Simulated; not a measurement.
# Eu2Hg4, HSE06: a self-consistent calculation at fixed positions

Program: an electronic-structure code (development build), plane waves with its own PAW datasets. The cell is a known structure type with other elements put in, at an estimated volume. It was generated, and needn't be a real material.

## Input

Lengths are in Å, energies in eV and positions fractional. Keys for the starting density, mixing and convergence are left out.

```yaml
crystal:
  lattice:
    - [0.0, 4.248169, 4.248169]
    - [4.248169, 0.0, 4.248169]
    - [4.248169, 4.248169, 0.0]
  atoms:
    - { symbol: Eu, position: [0.0, 0.0, 0.0] }
    - { symbol: Eu, position: [0.25, 0.25, 0.25] }
    - { symbol: Hg, position: [0.625, 0.625, 0.625] }
    - { symbol: Hg, position: [0.125, 0.625, 0.625] }
    - { symbol: Hg, position: [0.625, 0.625, 0.125] }
    - { symbol: Hg, position: [0.625, 0.125, 0.625] }
kpoints:
  mp_grid: { grid: [2, 2, 2], shift: [0, 0, 0] }
magnetization:
  spin_polarized: false
scf:
  occupations: { method: gaussian, width: 0.082 }
hamiltonian:
  pseudopotentials: { kind: paw }
  xc: hse06
basis:
  ecutwfc: 420
```

## Result

The hybrid ran on the mesh above. Its free energy and density were then corrected to a 4×4×4 mesh, by adding the change that a PBE run showed between the two meshes.

- Free energy: -72790.0619 eV per cell, -12131.6770 eV per atom (its zero depends on the PAW datasets)
- Valence electrons: 114
- Spin: not polarised

Electrons near each atom are the smooth valence density's integral over a sphere (radii in Å: Eu 1.40, Hg 1.40). The spheres may overlap, only waves up to 11 Å⁻¹ are summed, and the values aren't ionic charges.

| Atom | Electrons |
|---|---|
| Eu 1 | 14.50 |
| Eu 2 | 14.50 |
| Hg 3 | 18.63 |
| Hg 4 | 18.63 |
| Hg 5 | 18.63 |
| Hg 6 | 18.63 |

Long-wave Fourier components of the smooth valence density, as its integral over the cell times exp(-iG·r), in electrons:

| h k l | d, Å | Re | Im |
|---|---|---|---|
| 0 0 1 | 4.905 | -10.4 | 10.4 |
| 0 1 0 | 4.905 | -10.4 | 10.4 |
| 1 0 0 | 4.905 | -10.4 | 10.4 |
| 1 1 1 | 4.905 | -10.4 | -10.4 |
| 0 1 -1 | 3.004 | 18.8 | 0.00 |
| 1 0 -1 | 3.004 | 18.8 | 0.00 |
| 1 1 2 | 3.004 | 18.8 | 0.00 |
| 1 2 1 | 3.004 | 18.8 | 0.00 |
| 1 -1 0 | 3.004 | 18.8 | 0.00 |
| 2 1 1 | 3.004 | 18.8 | 0.00 |
| 0 1 2 | 2.562 | 23.4 | 23.4 |
| 0 2 1 | 2.562 | 23.3 | 23.3 |
| 1 0 2 | 2.562 | 23.3 | 23.3 |
| 1 1 -1 | 2.562 | 23.4 | -23.4 |

This state isn't known to be the ground state.
